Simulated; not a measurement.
# Ca2Ag2Bi2, r2SCAN: a self-consistent calculation at fixed positions

Program: an electronic-structure code (development build), plane waves with its own PAW datasets. The cell is a known structure type with other elements put in, at an estimated volume. It was generated, and needn't be a real material.

## Input

Lengths are in Å, energies in eV and positions fractional. Keys for the starting density, mixing and convergence are left out.

```yaml
crystal:
  lattice:
    - [4.787905, 0.0, 0.0]
    - [-2.393953, 4.146448, 0.0]
    - [0.0, 0.0, 8.326791]
  atoms:
    - { symbol: Ca, position: [0.0, 0.0, 0.0] }
    - { symbol: Ca, position: [0.0, 0.0, 0.5] }
    - { symbol: Ag, position: [0.3333, 0.6667, 0.25] }
    - { symbol: Ag, position: [0.6666, 0.3333, 0.75] }
    - { symbol: Bi, position: [0.3333, 0.6667, 0.75] }
    - { symbol: Bi, position: [0.6666, 0.3333, 0.25] }
kpoints:
  mp_grid: { grid: [4, 4, 2], shift: [0.0, 0.0, 0.0] }
magnetization:
  spin_polarized: false
scf:
  occupations: { method: gaussian, width: 0.1581 }
  lower_state_search: "off"
hamiltonian:
  pseudopotentials: { kind: paw }
  xc: r2scan
basis:
  ecutwfc: 500
```

## Result

- Free energy: -43676.8469 eV per cell, -7279.4745 eV per atom (its zero depends on the PAW datasets)
- Energy extrapolated to zero smearing: -43676.8419 eV per cell
- Valence electrons: 88
- k-points at the start of the run: 14
- Spin: not polarised

Electrons near each atom are the smooth valence density's integral over a sphere (radii in Å: Ca 1.40, Ag 1.40, Bi 1.40). The spheres may overlap, only waves up to 11 Å⁻¹ are summed, and the values aren't ionic charges.

| Atom | Electrons |
|---|---|
| Ca 1 | 8.32 |
| Ca 2 | 8.32 |
| Ag 3 | 18.14 |
| Ag 4 | 18.14 |
| Bi 5 | 13.04 |
| Bi 6 | 13.04 |

Long-wave Fourier components of the smooth valence density, as the integral over the cell of the density times exp(-iG·r), in electrons:

| h k l | d, Å | Re | Im |
|---|---|---|---|
| 0 0 2 | 4.163 | -37.5 | 0.00 |
| 0 1 0 | 4.146 | -11.9 | 0.00 |
| 1 0 0 | 4.146 | -11.9 | -0.01 |
| 1 -1 0 | 4.146 | -11.9 | -0.01 |
| 0 1 1 | 3.712 | 8.12 | 0.00 |
| 0 1 -1 | 3.712 | -8.12 | 0.00 |
| 1 0 1 | 3.712 | -8.12 | 0.00 |
| 1 0 -1 | 3.712 | 8.12 | 0.00 |
| 1 -1 1 | 3.712 | 8.12 | 0.00 |
| 1 -1 -1 | 3.712 | -8.12 | 0.00 |
| 0 1 2 | 2.938 | 31.0 | 0.00 |
| 0 1 -2 | 2.938 | 31.0 | 0.00 |
| 1 0 2 | 2.938 | 31.1 | 0.01 |
| 1 0 -2 | 2.938 | 31.1 | 0.01 |

This state isn't known to be the ground state.
